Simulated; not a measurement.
# Zn6Ge3La2, r2SCAN: a self-consistent calculation at fixed positions

Program: an electronic-structure code (development build), plane waves with its own PAW datasets. The cell is disordered. It was generated, and needn't be a real material.

## Input

Lengths are in Å, energies in eV and positions fractional. Keys for the starting density, mixing and convergence are left out.

```yaml
crystal:
  lattice:
    - [5.747617, 0.092424, 0.234457]
    - [-1.954072, 6.14514, -0.282059]
    - [-1.342729, 0.403829, 6.384537]
  atoms:
    - { symbol: Zn, position: [0.561074, 0.596739, 0.93931] }
    - { symbol: Zn, position: [0.118062, 0.661957, 0.034077] }
    - { symbol: Zn, position: [0.059221, 0.347095, 0.809903] }
    - { symbol: Ge, position: [0.080687, 0.000409, 0.688376] }
    - { symbol: Ge, position: [0.819479, 0.680016, 0.287588] }
    - { symbol: Ge, position: [0.834073, 0.616254, 0.670913] }
    - { symbol: La, position: [0.329132, 0.663725, 0.493378] }
    - { symbol: La, position: [0.935607, 0.170123, 0.240051] }
    - { symbol: Zn, position: [0.644209, 0.180723, 0.590588] }
    - { symbol: Zn, position: [0.420366, 0.028728, 0.990832] }
    - { symbol: Zn, position: [0.485929, 0.329067, 0.24127] }
kpoints:
  mp_grid: { grid: [4, 3, 3], shift: [0.5, 0.0, 0.0] }
magnetization:
  spin_polarized: false
scf:
  occupations: { method: methfessel_paxton, width: 0.0223 }
  lower_state_search: "off"
hamiltonian:
  pseudopotentials: { kind: paw }
  xc: r2scan
basis:
  ecutwfc: 500
```

## Result

- Free energy: -45392.3226 eV per cell, -4126.5748 eV per atom (its zero depends on the PAW datasets)
- Energy extrapolated to zero smearing: -45392.3225 eV per cell
- Valence electrons: 136
- k-points at the start of the run: 18
- Spin: not polarised

Electrons near each atom are the smooth valence density's integral over a sphere (radii in Å: Zn 1.40, Ge 1.40, La 1.40). The spheres may overlap, only waves up to 11 Å⁻¹ are summed, and the values aren't ionic charges.

| Atom | Electrons |
|---|---|
| Zn 1 | 11.30 |
| Zn 2 | 11.36 |
| Zn 3 | 11.45 |
| Ge 4 | 12.99 |
| Ge 5 | 13.17 |
| Ge 6 | 13.21 |
| La 7 | 8.27 |
| La 8 | 8.26 |
| Zn 9 | 11.18 |
| Zn 10 | 11.25 |
| Zn 11 | 11.45 |

Long-wave Fourier components of the smooth valence density, as its integral over the cell times exp(-iG·r), in electrons:

| h k l | d, Å | Re | Im |
|---|---|---|---|
| 0 0 1 | 6.444 | 5.39 | 9.19 |
| 0 1 0 | 6.176 | -13.2 | 4.82 |
| 1 0 0 | 5.447 | 6.94 | 7.29 |
| 1 -1 0 | 4.809 | 2.94 | -21.3 |
| 0 1 1 | 4.533 | -3.00 | 9.07 |
| 1 0 -1 | 4.503 | -11.1 | -28.8 |
| 0 1 -1 | 4.388 | -5.89 | -1.37 |
| 1 -1 -1 | 4.181 | 0.29 | 6.57 |
| 1 0 1 | 3.885 | -2.13 | -1.49 |
| 1 1 0 | 3.613 | -3.98 | -1.30 |
| 1 -1 1 | 3.594 | -8.63 | -0.56 |
| 1 1 -1 | 3.264 | -26.7 | -4.85 |
| 0 0 2 | 3.222 | -10.2 | -10.6 |
| 0 2 0 | 3.088 | -5.48 | -34.8 |

This state isn't known to be the ground state.
